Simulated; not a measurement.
# Eu4Tm2, PBE: a self-consistent calculation at fixed positions

Program: an electronic-structure code (development build), plane waves with its own PAW datasets. The cell is a known structure type with other elements put in, at an estimated volume. It was generated, and needn't be a real material.

## Input

Lengths are in Å, energies in eV and positions fractional. Keys for the starting density, mixing and convergence are left out.

```yaml
crystal:
  lattice:
    - [3.86831098, 3.86831098, 7.73662195]
    - [-3.86831098, 3.86831098, 0.0]
    - [3.86831098, 3.86831098, 0.0]
  atoms:
    - { symbol: Eu, position: [0.25, 0.0, 0.25], spin: 7.0 }
    - { symbol: Eu, position: [0.75, 0.5, 0.25], spin: 7.0 }
    - { symbol: Eu, position: [0.25, 0.5, 0.75], spin: 7.0 }
    - { symbol: Eu, position: [0.75, 0.0, 0.75], spin: 7.0 }
    - { symbol: Tm, position: [0.0, 0.0, 0.0], spin: 2.0 }
    - { symbol: Tm, position: [0.5, 0.5, 0.0], spin: 2.0 }
kpoints:
  mp_grid: { grid: [3, 4, 4], shift: [0.0, 0.0, 0.5] }
magnetization:
  spin_polarized: true
scf:
  occupations: { method: cold, width: 0.04 }
hamiltonian:
  pseudopotentials: { kind: paw }
  xc: pbe
basis:
  ecutwfc: 420
```

## Result

- Free energy: -60885.3236 eV per cell, -10147.5539 eV per atom (its zero depends on the PAW datasets)
- Energy extrapolated to zero smearing: -60885.3258 eV per cell
- Valence electrons: 114
- k-points at the start of the run: 18
- Spin: collinear
- Total spin moment of the cell: about 33.7 μB

Electrons near each atom are the smooth valence density's integral over a sphere (radii in Å: Eu 1.40, Tm 1.40). The spheres may overlap, only waves up to 11 Å⁻¹ are summed, and the values aren't ionic charges. The spin moments are the program's own, from other spheres that don't overlap.

| Atom | Electrons | Spin moment, μB |
|---|---|---|
| Eu 1 | 14.82 | 7.03 |
| Eu 2 | 14.82 | 7.03 |
| Eu 3 | 14.82 | 7.03 |
| Eu 4 | 14.82 | 7.03 |
| Tm 5 | 20.98 | 1.48 |
| Tm 6 | 20.98 | 1.48 |

Long-wave Fourier components of the smooth valence density, as its integral over the cell times exp(-iG·r), in electrons:

| h k l | d, Å | Re | Im |
|---|---|---|---|
| 0 0 1 | 4.467 | 37.5 | 0.00 |
| 1 1 0 | 4.467 | 37.5 | 0.00 |
| 1 -1 0 | 4.467 | 37.5 | 0.00 |
| 2 0 1 | 4.467 | 37.5 | 0.00 |
| 1 1 1 | 3.868 | -10.9 | 0.00 |
| 1 -1 1 | 3.868 | -10.9 | 0.00 |
| 2 0 0 | 3.868 | -10.9 | 0.00 |
| 0 2 0 | 2.735 | 65.6 | 0.00 |
| 2 0 2 | 2.735 | 65.6 | 0.00 |
| 1 1 -1 | 2.735 | 65.6 | 0.00 |
| 1 -1 -1 | 2.735 | 65.6 | 0.00 |
| 3 1 1 | 2.735 | 65.6 | 0.00 |
| 3 -1 1 | 2.735 | 65.6 | 0.00 |
| 0 2 1 | 2.333 | 26.6 | 0.00 |

A later search on this cell and these settings reached a state 12 meV per atom lower, so the state above isn't the ground state. An open f shell has many self-consistent states, and a run often ends in a higher one.
